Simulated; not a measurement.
# PbSrBr3, PBEsol: a self-consistent calculation at fixed positions

Program: an electronic-structure code (development build), plane waves with its own PAW datasets. The cell is a known structure type with other elements put in, at an estimated volume. It was generated, and needn't be a real material.

## Input

Lengths are in Å, energies in eV and positions fractional. Keys for the starting density, mixing and convergence are left out.

```yaml
crystal:
  lattice:
    - [5.51681, 0.0, 0.0]
    - [0.0, 5.51681, 0.0]
    - [0.0, 0.0, 5.51681]
  atoms:
    - { symbol: Pb, position: [0.5, 0.5, 0.5] }
    - { symbol: Sr, position: [0.0, 0.0, 0.0] }
    - { symbol: Br, position: [0.0, 0.5, 0.5] }
    - { symbol: Br, position: [0.5, 0.0, 0.5] }
    - { symbol: Br, position: [0.5, 0.5, 0.0] }
kpoints:
  mp_grid: { grid: [3, 3, 3], shift: [0.5, 0.5, 0.5] }
magnetization:
  spin_polarized: false
scf:
  occupations: { method: fermi_dirac, width: 0.0971 }
  lower_state_search: "off"
hamiltonian:
  pseudopotentials: { kind: paw }
  xc: pbesol
basis:
  ecutwfc: 420
```

## Result

- Free energy: -23460.4269 eV per cell, -4692.0854 eV per atom (its zero depends on the PAW datasets)
- Energy extrapolated to zero smearing: -23460.4063 eV per cell
- Valence electrons: 45
- k-points at the start of the run: 4
- Spin: not polarised

Electrons near each atom are the smooth valence density's integral over a sphere (radii in Å: Pb 1.40, Sr 1.40, Br 1.40). The spheres may overlap, only waves up to 11 Å⁻¹ are summed, and the values aren't ionic charges.

| Atom | Electrons |
|---|---|
| Pb 1 | 12.12 |
| Sr 2 | 7.84 |
| Br 3 | 6.13 |
| Br 4 | 6.13 |
| Br 5 | 6.13 |

Long-wave Fourier components of the smooth valence density, as its integral over the cell times exp(-iG·r), in electrons:

| h k l | d, Å | Re | Im |
|---|---|---|---|
| 0 0 1 | 5.517 | -9.39 | 0.00 |
| 0 1 0 | 5.517 | -9.39 | 0.00 |
| 1 0 0 | 5.517 | -9.39 | 0.00 |
| 0 1 1 | 3.901 | 11.0 | 0.00 |
| 0 1 -1 | 3.901 | 11.0 | 0.00 |
| 1 0 1 | 3.901 | 11.0 | 0.00 |
| 1 0 -1 | 3.901 | 11.0 | 0.00 |
| 1 1 0 | 3.901 | 11.0 | 0.00 |
| 1 -1 0 | 3.901 | 11.0 | 0.00 |
| 1 1 1 | 3.185 | 6.48 | 0.00 |
| 1 1 -1 | 3.185 | 6.48 | 0.00 |
| 1 -1 1 | 3.185 | 6.48 | 0.00 |
| 1 -1 -1 | 3.185 | 6.48 | 0.00 |
| 0 0 2 | 2.758 | 18.2 | 0.00 |

This state isn't known to be the ground state.
